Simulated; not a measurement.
# SnPdSe, PBE: a self-consistent calculation at fixed positions

Program: an electronic-structure code (development build), plane waves with its own PAW datasets. The cell is a known structure type with other elements put in, then strained and with its atoms displaced. It was generated, and needn't be a real material.

## Input

Lengths are in Å, energies in eV and positions fractional. Keys for the starting density, mixing and convergence are left out.

```yaml
crystal:
  lattice:
    - [-0.023505, 3.292049, 3.283553]
    - [3.288527, -0.016747, 3.276794]
    - [3.260203, 3.256966, 0.011578]
  atoms:
    - { symbol: Sn, position: [0.964943, 0.051807, 0.032024] }
    - { symbol: Pd, position: [0.274867, 0.185714, 0.254225] }
    - { symbol: Se, position: [0.509235, 0.507014, 0.521445] }
kpoints:
  mp_grid: { grid: [5, 5, 5], shift: [0.5, 0.0, 0.0] }
magnetization:
  spin_polarized: false
scf:
  occupations: { method: fermi_dirac, width: 0.0132 }
  lower_state_search: "off"
hamiltonian:
  pseudopotentials: { kind: paw }
  xc: pbe
basis:
  ecutwfc: 420
```

## Result

- Free energy: -18466.8741 eV per cell, -6155.6247 eV per atom (its zero depends on the PAW datasets)
- Energy extrapolated to zero smearing: -18466.8738 eV per cell
- Valence electrons: 48
- k-points at the start of the run: 63
- Spin: not polarised

Electrons near each atom are the smooth valence density's integral over a sphere (radii in Å: Sn 1.40, Pd 1.40, Se 1.40). The spheres may overlap, only waves up to 11 Å⁻¹ are summed, and the values aren't ionic charges.

| Atom | Electrons |
|---|---|
| Sn 1 | 12.15 |
| Pd 2 | 17.32 |
| Se 3 | 14.87 |

Long-wave Fourier components of the smooth valence density, as its integral over the cell times exp(-iG·r), in electrons:

| h k l | d, Å | Re | Im |
|---|---|---|---|
| 1 0 0 | 3.814 | -5.07 | -10.6 |
| 0 1 0 | 3.803 | 2.16 | -15.1 |
| 1 1 1 | 3.778 | -5.82 | 13.2 |
| 0 0 1 | 3.760 | -3.16 | -13.8 |
| 0 1 1 | 3.286 | 7.26 | -11.0 |
| 1 0 1 | 3.283 | 7.70 | 0.23 |
| 1 1 0 | 3.274 | 7.98 | -5.14 |
| 1 -1 0 | 2.341 | 22.2 | -1.72 |
| 2 1 1 | 2.325 | 23.8 | -2.52 |
| 1 2 1 | 2.321 | 21.0 | -0.85 |
| 1 0 -1 | 2.318 | 23.5 | 2.06 |
| 0 1 -1 | 2.312 | 23.3 | 3.81 |
| 1 1 2 | 2.304 | 22.5 | -4.46 |
| 2 0 1 | 1.990 | 0.01 | 10.1 |

This state isn't known to be the ground state.
